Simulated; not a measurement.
# B2Al2La, r2SCAN: a self-consistent calculation at fixed positions

Program: an electronic-structure code (development build), plane waves with its own PAW datasets. The cell is a known structure type with other elements put in, at an estimated volume. It was generated, and needn't be a real material.

## Input

Lengths are in Å, energies in eV and positions fractional. Keys for the starting density, mixing and convergence are left out.

```yaml
crystal:
  lattice:
    - [1.957636, 3.390724, 0.0]
    - [-1.957636, 3.390724, 0.0]
    - [0.0, 0.0, 6.389994]
  atoms:
    - { symbol: B, position: [0.3333, 0.3334, 0.27192] }
    - { symbol: B, position: [0.6667, 0.6666, 0.72808] }
    - { symbol: Al, position: [0.3333, 0.3334, 0.6387] }
    - { symbol: Al, position: [0.6667, 0.6666, 0.3613] }
    - { symbol: La, position: [0.0, 0.0, 0.0] }
kpoints:
  mp_grid: { grid: [5, 5, 3], shift: [0.0, 0.0, 0.5] }
magnetization:
  spin_polarized: false
scf:
  occupations: { method: fermi_dirac }
  lower_state_search: "off"
hamiltonian:
  pseudopotentials: { kind: paw }
  xc: r2scan
basis:
  ecutwfc: 500
```

## Result

- Free energy: -7659.3813 eV per cell, -1531.8763 eV per atom (its zero depends on the PAW datasets)
- Energy extrapolated to zero smearing: -7659.3455 eV per cell
- Valence electrons: 23
- k-points at the start of the run: 24
- Spin: not polarised

Electrons near each atom are the smooth valence density's integral over a sphere (radii in Å: B 1.15, Al 1.40, La 1.40). The spheres may overlap, only waves up to 11 Å⁻¹ are summed, and the values aren't ionic charges.

| Atom | Electrons |
|---|---|
| B 1 | 2.69 |
| B 2 | 2.69 |
| Al 3 | 2.22 |
| Al 4 | 2.22 |
| La 5 | 8.28 |

Long-wave Fourier components of the smooth valence density, as its integral over the cell times exp(-iG·r), in electrons:

| h k l | d, Å | Re | Im |
|---|---|---|---|
| 0 0 1 | 6.390 | 5.14 | 0.00 |
| 0 1 0 | 3.391 | 2.31 | 0.00 |
| 1 1 0 | 3.391 | 2.31 | 0.00 |
| 1 0 0 | 3.391 | 2.31 | 0.00 |
| 0 0 2 | 3.195 | 1.11 | 0.00 |
| 0 1 1 | 2.995 | 2.66 | 0.00 |
| 0 1 -1 | 2.995 | 6.31 | 0.00 |
| 1 1 1 | 2.995 | 6.31 | 0.00 |
| 1 1 -1 | 2.995 | 2.66 | 0.00 |
| 1 0 1 | 2.995 | 2.66 | 0.00 |
| 1 0 -1 | 2.995 | 6.31 | 0.00 |
| 0 1 2 | 2.325 | 3.39 | 0.00 |
| 0 1 -2 | 2.325 | 2.84 | 0.00 |
| 1 1 2 | 2.325 | 2.84 | 0.00 |

This state isn't known to be the ground state.
